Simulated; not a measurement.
# YbSe, PBE: a self-consistent calculation at fixed positions

Program: an electronic-structure code (development build), plane waves with its own PAW datasets. The cell is a known structure type with other elements put in, at an estimated volume. It was generated, and needn't be a real material.

## Input

Lengths are in Å, energies in eV and positions fractional. Keys for the starting density, mixing and convergence are left out.

```yaml
crystal:
  lattice:
    - [0.0, 2.934048, 2.934048]
    - [2.934048, 0.0, 2.934048]
    - [2.934048, 2.934048, 0.0]
  atoms:
    - { symbol: Yb, position: [0.0, 0.0, 0.0] }
    - { symbol: Se, position: [0.5, 0.5, 0.5] }
kpoints:
  mp_grid: { grid: [5, 5, 5], shift: [0.0, 0.0, 0.0] }
magnetization:
  spin_polarized: false
scf:
  occupations: { method: fermi_dirac, width: 0.0167 }
  lower_state_search: "off"
hamiltonian:
  pseudopotentials: { kind: paw }
  xc: pbe
basis:
  ecutwfc: 420
```

## Result

- Free energy: -19267.9590 eV per cell, -9633.9795 eV per atom (its zero depends on the PAW datasets)
- Energy extrapolated to zero smearing: -19267.9576 eV per cell
- Valence electrons: 40
- k-points at the start of the run: 10
- Spin: not polarised

Electrons near each atom are the smooth valence density's integral over a sphere (radii in Å: Yb 1.40, Se 1.40). The spheres may overlap, only waves up to 11 Å⁻¹ are summed, and the values aren't ionic charges.

| Atom | Electrons |
|---|---|
| Yb 1 | 22.09 |
| Se 2 | 15.18 |

Long-wave Fourier components of the smooth valence density, as its integral over the cell times exp(-iG·r), in electrons:

| h k l | d, Å | Re | Im |
|---|---|---|---|
| 0 1 0 | 3.388 | 5.81 | 0.00 |
| 1 0 0 | 3.388 | 5.81 | 0.00 |
| 1 1 1 | 3.388 | 5.81 | 0.00 |
| 0 0 1 | 3.388 | 5.81 | 0.00 |
| 0 1 1 | 2.934 | 27.0 | 0.00 |
| 1 0 1 | 2.934 | 27.0 | 0.00 |
| 1 1 0 | 2.934 | 27.0 | 0.00 |
| 1 2 1 | 2.075 | 20.5 | 0.00 |
| 2 1 1 | 2.075 | 20.5 | 0.00 |
| 0 1 -1 | 2.075 | 20.5 | 0.00 |
| 1 0 -1 | 2.075 | 20.5 | 0.00 |
| 1 1 2 | 2.075 | 20.5 | 0.00 |
| 1 -1 0 | 2.075 | 20.5 | 0.00 |
| 0 2 1 | 1.769 | 3.57 | 0.00 |

This state isn't known to be the ground state.
